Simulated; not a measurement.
# RbF3V, a composed functional: a self-consistent calculation at fixed positions

Program: an electronic-structure code (development build), plane waves with its own PAW datasets. The cell matches entry 4344528 of the Crystallography Open Database, at 1.010 times its volume per atom.

## Input

Lengths are in Å, energies in eV and positions fractional. Keys for the starting density, mixing and convergence are left out.

```yaml
crystal:
  lattice:
    - [4.195754, 0.0, 0.0]
    - [0.0, 4.195754, 0.0]
    - [0.0, 0.0, 4.195754]
  atoms:
    - { symbol: Rb, position: [0.0, 0.0, 0.0] }
    - { symbol: F, position: [0.5, 0.5, 0.0] }
    - { symbol: F, position: [0.0, 0.5, 0.5] }
    - { symbol: F, position: [0.5, 0.0, 0.5] }
    - { symbol: V, position: [0.5, 0.5, 0.5], spin: 2.0 }
kpoints:
  mp_grid: { grid: [3, 3, 3], shift: [0, 0, 0] }
magnetization:
  spin_polarized: true
scf:
  occupations: { method: methfessel_paxton, width: 0.1683 }
hamiltonian:
  pseudopotentials: { kind: paw }
  xc: { exchange: pbe, correlation: pbe, exx: { coeff: 0.19 } }
basis:
  ecutwfc: 420
```

## Result

The hybrid ran on the mesh above. Its free energy and density were then corrected to a 4×4×4 mesh, by adding the change that a PBE run showed between the two meshes.

- Free energy: -8611.7628 eV per cell, -1722.3526 eV per atom (its zero depends on the PAW datasets)
- Valence electrons: 43
- k-points at the start of the run: 4
- Spin: collinear
- Total spin moment of the cell: about 3.0 μB

Electrons near each atom are the smooth valence density's integral over a sphere (radii in Å: Rb 1.40, F 0.96, V 1.40). The spheres may overlap, only waves up to 11 Å⁻¹ are summed, and the values aren't ionic charges. The spin moments are the program's own, from other spheres that don't overlap.

| Atom | Electrons | Spin moment, μB |
|---|---|---|
| Rb 1 | 7.48 | 0.00 |
| F 2 | 6.76 | 0.03 |
| F 3 | 6.76 | 0.03 |
| F 4 | 6.76 | 0.03 |
| V 5 | 12.19 | 2.28 |

Long-wave Fourier components of the smooth valence density, as its integral over the cell times exp(-iG·r), in electrons:

| h k l | d, Å | Re | Im |
|---|---|---|---|
| 0 0 1 | 4.196 | -10.5 | 0.00 |
| 0 1 0 | 4.196 | -10.5 | 0.00 |
| 1 0 0 | 4.196 | -10.5 | 0.00 |
| 0 1 1 | 2.967 | 6.92 | 0.00 |
| 0 1 -1 | 2.967 | 6.92 | 0.00 |
| 1 0 1 | 2.967 | 6.92 | 0.00 |
| 1 0 -1 | 2.967 | 6.92 | 0.00 |
| 1 1 0 | 2.967 | 6.92 | 0.00 |
| 1 -1 0 | 2.967 | 6.92 | 0.00 |
| 1 1 1 | 2.422 | 10.3 | 0.00 |
| 1 1 -1 | 2.422 | 10.3 | 0.00 |
| 1 -1 1 | 2.422 | 10.3 | 0.00 |
| 1 -1 -1 | 2.422 | 10.3 | 0.00 |
| 0 0 2 | 2.098 | 20.9 | 0.00 |

This state isn't known to be the ground state.
